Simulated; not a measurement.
# N4La4, PBE: a self-consistent calculation at fixed positions

Program: an electronic-structure code (development build), plane waves with its own PAW datasets. The cell is disordered. It was generated, and needn't be a real material.

## Input

Lengths are in Å, energies in eV and positions fractional. Keys for the starting density, mixing and convergence are left out.

```yaml
crystal:
  lattice:
    - [5.660295, 0.181646, 0.337324]
    - [-0.661338, 5.313915, 0.234061]
    - [-1.53348, 0.282228, 5.402925]
  atoms:
    - { symbol: "N", position: [0.573705, 0.134515, 0.944298] }
    - { symbol: "N", position: [0.697857, 0.302846, 0.703547] }
    - { symbol: "N", position: [0.099663, 0.591794, 0.274456] }
    - { symbol: "N", position: [0.370614, 0.158366, 0.443873] }
    - { symbol: La, position: [0.833959, 0.806154, 0.865286] }
    - { symbol: La, position: [0.271549, 0.531463, 0.741517] }
    - { symbol: La, position: [0.561232, 0.589514, 0.307125] }
    - { symbol: La, position: [0.914083, 0.123939, 0.347029] }
kpoints:
  mp_grid: { grid: [3, 4, 4], shift: [0.0, 0.0, 0.5] }
magnetization:
  spin_polarized: false
scf:
  occupations: { method: fermi_dirac }
  lower_state_search: "off"
hamiltonian:
  pseudopotentials: { kind: paw }
  xc: pbe
basis:
  ecutwfc: 420
```

## Result

- Free energy: -26534.5155 eV per cell, -3316.8144 eV per atom (its zero depends on the PAW datasets)
- Energy extrapolated to zero smearing: -26534.4138 eV per cell
- Valence electrons: 64
- k-points at the start of the run: 24
- Spin: not polarised

Electrons near each atom are the smooth valence density's integral over a sphere (radii in Å: N 1.02, La 1.40). The spheres may overlap, only waves up to 11 Å⁻¹ are summed, and the values aren't ionic charges.

| Atom | Electrons |
|---|---|
| N 1 | 4.54 |
| N 2 | 4.54 |
| N 3 | 4.60 |
| N 4 | 4.47 |
| La 5 | 8.41 |
| La 6 | 8.29 |
| La 7 | 8.38 |
| La 8 | 8.31 |

Long-wave Fourier components of the smooth valence density, as its integral over the cell times exp(-iG·r), in electrons:

| h k l | d, Å | Re | Im |
|---|---|---|---|
| 1 0 0 | 5.531 | -2.61 | 6.24 |
| 0 0 1 | 5.461 | -4.53 | -0.39 |
| 0 1 0 | 5.307 | -5.68 | -1.45 |
| 1 0 -1 | 4.357 | 0.96 | 7.70 |
| 0 1 1 | 4.033 | 2.21 | 5.42 |
| 1 -1 0 | 3.958 | 2.72 | 3.76 |
| 1 1 0 | 3.713 | 4.16 | 11.8 |
| 1 -1 -1 | 3.621 | -3.96 | 1.57 |
| 0 1 -1 | 3.614 | 1.97 | 5.93 |
| 1 0 1 | 3.541 | -1.61 | 2.25 |
| 1 1 -1 | 3.161 | 4.48 | 6.91 |
| 1 1 1 | 2.987 | -10.7 | 4.80 |
| 1 -1 1 | 2.905 | -0.06 | -2.65 |
| 2 0 0 | 2.766 | -0.76 | 0.51 |

This state isn't known to be the ground state.
